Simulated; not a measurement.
# LaBi, PBEsol: a self-consistent calculation at fixed positions

Program: an electronic-structure code (development build), plane waves with its own PAW datasets. The cell is a known structure type with other elements put in, at an estimated volume. It was generated, and needn't be a real material.

## Input

Lengths are in Å, energies in eV and positions fractional. Keys for the starting density, mixing and convergence are left out.

```yaml
crystal:
  lattice:
    - [0.0, 3.250813, 3.250813]
    - [3.250813, 0.0, 3.250813]
    - [3.250813, 3.250813, 0.0]
  atoms:
    - { symbol: La, position: [0.0, 0.0, 0.0] }
    - { symbol: Bi, position: [0.5, 0.5, 0.5] }
kpoints:
  mp_grid: { grid: [5, 5, 5], shift: [0.0, 0.0, 0.0] }
magnetization:
  spin_polarized: false
scf:
  occupations: { method: gaussian, width: 0.0411 }
  lower_state_search: "off"
hamiltonian:
  pseudopotentials: { kind: paw }
  xc: pbesol
basis:
  ecutwfc: 420
```

## Result

- Free energy: -18405.3729 eV per cell, -9202.6864 eV per atom (its zero depends on the PAW datasets)
- Energy extrapolated to zero smearing: -18405.3718 eV per cell
- Valence electrons: 26
- k-points at the start of the run: 10
- Spin: not polarised

Electrons near each atom are the smooth valence density's integral over a sphere (radii in Å: La 1.40, Bi 1.40). The spheres may overlap, only waves up to 11 Å⁻¹ are summed, and the values aren't ionic charges.

| Atom | Electrons |
|---|---|
| La 1 | 8.19 |
| Bi 2 | 13.08 |

Long-wave Fourier components of the smooth valence density, as its integral over the cell times exp(-iG·r), in electrons:

| h k l | d, Å | Re | Im |
|---|---|---|---|
| 0 0 1 | 3.754 | -4.32 | 0.00 |
| 0 1 0 | 3.754 | -4.32 | 0.00 |
| 1 0 0 | 3.754 | -4.32 | 0.00 |
| 1 1 1 | 3.754 | -4.32 | 0.00 |
| 0 1 1 | 3.251 | 13.1 | 0.00 |
| 1 0 1 | 3.251 | 13.1 | 0.00 |
| 1 1 0 | 3.251 | 13.1 | 0.00 |
| 0 1 -1 | 2.299 | 7.75 | 0.00 |
| 1 0 -1 | 2.299 | 7.75 | 0.00 |
| 1 1 2 | 2.299 | 7.75 | 0.00 |
| 1 2 1 | 2.299 | 7.75 | 0.00 |
| 1 -1 0 | 2.299 | 7.75 | 0.00 |
| 2 1 1 | 2.299 | 7.75 | 0.00 |
| 0 1 2 | 1.960 | -2.76 | 0.00 |

This state isn't known to be the ground state.
